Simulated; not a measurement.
# Si4N6Na2, PBE: a self-consistent calculation at fixed positions

Program: an electronic-structure code (development build), plane waves with its own PAW datasets. The cell is strained, with displaced atoms. It was generated, and needn't be a real material.

## Input

Lengths are in Å, energies in eV and positions fractional. Keys for the starting density, mixing and convergence are left out.

```yaml
crystal:
  lattice:
    - [4.68095, 2.707921, -0.046148]
    - [4.760635, -2.845047, 0.051441]
    - [-0.002727, 0.086521, -5.028526]
  atoms:
    - { symbol: Si, position: [0.018271, 0.346666, 0.021723] }
    - { symbol: Si, position: [0.964408, 0.68537, 0.486921] }
    - { symbol: Si, position: [0.696093, 0.95751, 0.016395] }
    - { symbol: Si, position: [0.310759, 0.059426, 0.47571] }
    - { symbol: "N", position: [0.062323, 0.38082, 0.617711] }
    - { symbol: "N", position: [0.916908, 0.621037, 0.128669] }
    - { symbol: "N", position: [0.655435, 0.905758, 0.626011] }
    - { symbol: "N", position: [0.386897, 0.075019, 0.116165] }
    - { symbol: "N", position: [0.186034, 0.817534, 0.538107] }
    - { symbol: "N", position: [0.835196, 0.176364, 0.026432] }
    - { symbol: Na, position: [0.326709, 0.666879, 0.006553] }
    - { symbol: Na, position: [0.647845, 0.330336, 0.531099] }
kpoints:
  mp_grid: { grid: [4, 4, 4], shift: [0.0, 0.5, 0.5] }
magnetization:
  spin_polarized: false
scf:
  occupations: { method: fermi_dirac }
  lower_state_search: "off"
hamiltonian:
  pseudopotentials: { kind: paw }
  xc: pbe
basis:
  ecutwfc: 420
```

## Result

- Free energy: -7827.2420 eV per cell, -652.2702 eV per atom (its zero depends on the PAW datasets)
- Energy extrapolated to zero smearing: -7827.2420 eV per cell
- Valence electrons: 64
- k-points at the start of the run: 32
- Spin: not polarised

Electrons near each atom are the smooth valence density's integral over a sphere (radii in Å: Si 1.40, N 1.02, Na 1.40). The spheres may overlap, only waves up to 11 Å⁻¹ are summed, and the values aren't ionic charges.

| Atom | Electrons |
|---|---|
| Si 1 | 6.08 |
| Si 2 | 6.01 |
| Si 3 | 5.80 |
| Si 4 | 4.99 |
| N 5 | 5.23 |
| N 6 | 5.53 |
| N 7 | 5.23 |
| N 8 | 5.34 |
| N 9 | 5.08 |
| N 10 | 5.17 |
| Na 11 | 8.39 |
| Na 12 | 8.42 |

Long-wave Fourier components of the smooth valence density, as the integral over the cell of the density times exp(-iG·r), in electrons:

| h k l | d, Å | Re | Im |
|---|---|---|---|
| 0 0 1 | 5.026 | 0.06 | 0.46 |
| 0 1 0 | 4.845 | -0.40 | 0.53 |
| 1 0 0 | 4.724 | 0.76 | 0.67 |
| 1 1 0 | 4.719 | 2.14 | 1.37 |
| 0 1 -1 | 3.543 | -0.62 | 4.99 |
| 1 0 1 | 3.494 | -1.17 | -4.95 |
| 1 1 -1 | 3.441 | 0.44 | -2.95 |
| 1 1 1 | 3.440 | -0.30 | 0.98 |
| 0 1 1 | 3.436 | 1.21 | 4.14 |
| 1 0 -1 | 3.393 | 2.00 | -4.25 |
| 1 -1 0 | 2.774 | -14.5 | -0.11 |
| 1 2 0 | 2.771 | -7.84 | -0.18 |
| 2 1 0 | 2.704 | -9.51 | -2.87 |
| 0 0 2 | 2.513 | 19.9 | -17.5 |

This state isn't known to be the ground state.
